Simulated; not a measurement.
# Yb2Pt4, PBE: a self-consistent calculation at fixed positions

Program: an electronic-structure code (development build), plane waves with its own PAW datasets. The cell matches entry 1523876 of the Crystallography Open Database, at 1.007 times its volume per atom.

## Input

Lengths are in Å, energies in eV and positions fractional. Keys for the starting density, mixing and convergence are left out.

```yaml
crystal:
  lattice:
    - [0.0, 3.78213946, 3.78213946]
    - [3.78213946, 0.0, 3.78213946]
    - [3.78213946, 3.78213946, 0.0]
  atoms:
    - { symbol: Yb, position: [0.0, 0.0, 0.0] }
    - { symbol: Yb, position: [0.25, 0.25, 0.25] }
    - { symbol: Pt, position: [0.625, 0.625, 0.625] }
    - { symbol: Pt, position: [0.125, 0.625, 0.625] }
    - { symbol: Pt, position: [0.625, 0.625, 0.125] }
    - { symbol: Pt, position: [0.625, 0.125, 0.625] }
kpoints:
  mp_grid: { grid: [4, 4, 4], shift: [0.0, 0.0, 0.0] }
magnetization:
  spin_polarized: false
scf:
  occupations: { method: fermi_dirac }
hamiltonian:
  pseudopotentials: { kind: paw }
  xc: pbe
basis:
  ecutwfc: 420
```

## Result

- Free energy: -77688.2239 eV per cell, -12948.0373 eV per atom (its zero depends on the PAW datasets)
- Energy extrapolated to zero smearing: -77688.0644 eV per cell
- Valence electrons: 120
- k-points at the start of the run: 8
- Spin: not polarised

Electrons near each atom are the smooth valence density's integral over a sphere (radii in Å: Yb 1.40, Pt 1.40). The spheres may overlap, only waves up to 11 Å⁻¹ are summed, and the values aren't ionic charges.

| Atom | Electrons |
|---|---|
| Yb 1 | 22.11 |
| Yb 2 | 22.11 |
| Pt 3 | 17.20 |
| Pt 4 | 17.20 |
| Pt 5 | 17.20 |
| Pt 6 | 17.20 |

Long-wave Fourier components of the smooth valence density, as its integral over the cell times exp(-iG·r), in electrons:

| h k l | d, Å | Re | Im |
|---|---|---|---|
| 0 1 0 | 4.367 | -0.29 | 0.29 |
| 1 0 0 | 4.367 | -0.29 | 0.29 |
| 0 0 1 | 4.367 | -0.29 | 0.29 |
| 1 1 1 | 4.367 | -0.29 | -0.29 |
| 0 1 -1 | 2.674 | 30.4 | 0.00 |
| 1 0 -1 | 2.674 | 30.4 | 0.00 |
| 1 2 1 | 2.674 | 30.4 | 0.00 |
| 1 -1 0 | 2.674 | 30.4 | 0.00 |
| 2 1 1 | 2.674 | 30.4 | 0.00 |
| 1 1 2 | 2.674 | 30.4 | 0.00 |
| 0 2 1 | 2.281 | 24.7 | 24.7 |
| 2 0 1 | 2.281 | 24.7 | 24.7 |
| 1 1 -1 | 2.281 | 24.7 | -24.7 |
| 1 2 0 | 2.281 | 24.7 | 24.7 |

This state isn't known to be the ground state.
